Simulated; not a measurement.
# ZrInNi2, LDA: a self-consistent calculation at fixed positions

Program: an electronic-structure code (development build), plane waves with its own PAW datasets. The cell is a known structure type with other elements put in, at an estimated volume. It was generated, and needn't be a real material.

## Input

Lengths are in Å, energies in eV and positions fractional. Keys for the starting density, mixing and convergence are left out.

```yaml
crystal:
  lattice:
    - [0.0, 3.126915, 3.126915]
    - [3.126915, 0.0, 3.126915]
    - [3.126915, 3.126915, 0.0]
  atoms:
    - { symbol: Zr, position: [0.5, 0.5, 0.5] }
    - { symbol: In, position: [0.0, 0.0, 0.0] }
    - { symbol: Ni, position: [0.25, 0.25, 0.25] }
    - { symbol: Ni, position: [0.75, 0.75, 0.75] }
kpoints:
  mp_grid: { grid: [5, 5, 5], shift: [0.0, 0.0, 0.0] }
magnetization:
  spin_polarized: false
scf:
  occupations: { method: fermi_dirac }
  lower_state_search: "off"
hamiltonian:
  pseudopotentials: { kind: paw }
  xc: lda
basis:
  ecutwfc: 420
```

## Result

- Free energy: -21083.2890 eV per cell, -5270.8222 eV per atom (its zero depends on the PAW datasets)
- Energy extrapolated to zero smearing: -21083.2328 eV per cell
- Valence electrons: 61
- k-points at the start of the run: 10
- Spin: not polarised

Electrons near each atom are the smooth valence density's integral over a sphere (radii in Å: Zr 1.40, In 1.40, Ni 1.38). The spheres may overlap, only waves up to 11 Å⁻¹ are summed, and the values aren't ionic charges.

| Atom | Electrons |
|---|---|
| Zr 1 | 10.05 |
| In 2 | 11.69 |
| Ni 3 | 17.79 |
| Ni 4 | 17.79 |

Long-wave Fourier components of the smooth valence density, as its integral over the cell times exp(-iG·r), in electrons:

| h k l | d, Å | Re | Im |
|---|---|---|---|
| 0 0 1 | 3.611 | 1.60 | 0.00 |
| 0 1 0 | 3.611 | 1.60 | 0.00 |
| 1 0 0 | 3.611 | 1.60 | 0.00 |
| 1 1 1 | 3.611 | 1.60 | 0.00 |
| 0 1 1 | 3.127 | -13.8 | 0.00 |
| 1 0 1 | 3.127 | -13.8 | 0.00 |
| 1 1 0 | 3.127 | -13.8 | 0.00 |
| 0 1 -1 | 2.211 | 31.8 | 0.00 |
| 1 0 -1 | 2.211 | 31.8 | 0.00 |
| 1 1 2 | 2.211 | 31.8 | 0.00 |
| 1 -1 0 | 2.211 | 31.8 | 0.00 |
| 1 2 1 | 2.211 | 31.8 | 0.00 |
| 2 1 1 | 2.211 | 31.8 | 0.00 |
| 0 1 2 | 1.886 | 1.53 | 0.00 |

This state isn't known to be the ground state.
